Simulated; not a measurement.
# W2Mn2O8, LDA: a self-consistent calculation at fixed positions

Program: an electronic-structure code (development build), plane waves with its own PAW datasets. The cell is a known structure type with other elements put in, at an estimated volume. It was generated, and needn't be a real material.

## Input

Lengths are in Å, energies in eV and positions fractional. Keys for the starting density, mixing and convergence are left out.

```yaml
crystal:
  lattice:
    - [4.53947439, 0.0, 0.0]
    - [0.01524158, 5.4579438, 0.0]
    - [0.27783514, -0.04420538, 4.96927542]
  atoms:
    - { symbol: W, position: [0.0, 0.1867, 0.25] }
    - { symbol: W, position: [0.0, 0.8133, 0.75] }
    - { symbol: Mn, position: [0.5, 0.6701, 0.25] }
    - { symbol: Mn, position: [0.5, 0.3299, 0.75] }
    - { symbol: O, position: [0.253, 0.397, 0.3852] }
    - { symbol: O, position: [0.747, 0.397, 0.1148] }
    - { symbol: O, position: [0.747, 0.603, 0.6148] }
    - { symbol: O, position: [0.253, 0.603, 0.8852] }
    - { symbol: O, position: [0.226, 0.897, 0.4263] }
    - { symbol: O, position: [0.774, 0.897, 0.0737] }
    - { symbol: O, position: [0.774, 0.103, 0.5737] }
    - { symbol: O, position: [0.226, 0.103, 0.9263] }
kpoints:
  mp_grid: { grid: [4, 4, 4], shift: [0.0, 0.0, 0.5] }
magnetization:
  spin_polarized: false
scf:
  occupations: { method: fermi_dirac, width: 0.0291 }
  lower_state_search: "off"
hamiltonian:
  pseudopotentials: { kind: paw }
  xc: lda
basis:
  ecutwfc: 420
```

## Result

- Free energy: -32384.3070 eV per cell, -2698.6922 eV per atom (its zero depends on the PAW datasets)
- Energy extrapolated to zero smearing: -32384.2811 eV per cell
- Valence electrons: 106
- k-points at the start of the run: 32
- Spin: not polarised

Electrons near each atom are the smooth valence density's integral over a sphere (radii in Å: W 1.40, Mn 1.40, O 0.95). The spheres may overlap, only waves up to 11 Å⁻¹ are summed, and the values aren't ionic charges.

| Atom | Electrons |
|---|---|
| W 1 | 13.81 |
| W 2 | 13.81 |
| Mn 3 | 15.10 |
| Mn 4 | 15.10 |
| O 5 | 5.79 |
| O 6 | 5.79 |
| O 7 | 5.79 |
| O 8 | 5.79 |
| O 9 | 5.79 |
| O 10 | 5.79 |
| O 11 | 5.79 |
| O 12 | 5.79 |

Long-wave Fourier components of the smooth valence density, as the integral over the cell of the density times exp(-iG·r), in electrons:

| h k l | d, Å | Re | Im |
|---|---|---|---|
| 0 1 0 | 5.458 | -4.03 | 0.00 |
| 1 0 0 | 4.532 | -2.04 | 0.00 |
| 0 1 -1 | 3.691 | -1.59 | 0.00 |
| 0 1 1 | 3.658 | 1.63 | 0.00 |
| 1 1 0 | 3.492 | 19.7 | 0.00 |
| 1 -1 0 | 3.481 | 19.7 | 0.00 |
| 1 -1 1 | 2.919 | 31.2 | 0.00 |
| 1 1 1 | 2.909 | -31.1 | 0.00 |
| 1 1 -1 | 2.808 | 27.4 | 0.00 |
| 1 -1 -1 | 2.788 | -27.2 | 0.00 |
| 0 2 0 | 2.729 | -10.4 | 0.00 |
| 0 0 2 | 2.485 | -18.4 | 0.00 |
| 0 2 -1 | 2.401 | 6.83 | 0.00 |
| 0 2 1 | 2.383 | -6.78 | 0.00 |

This state isn't known to be the ground state. Spin polarisation was switched off, and a magnetic state may lie much lower.
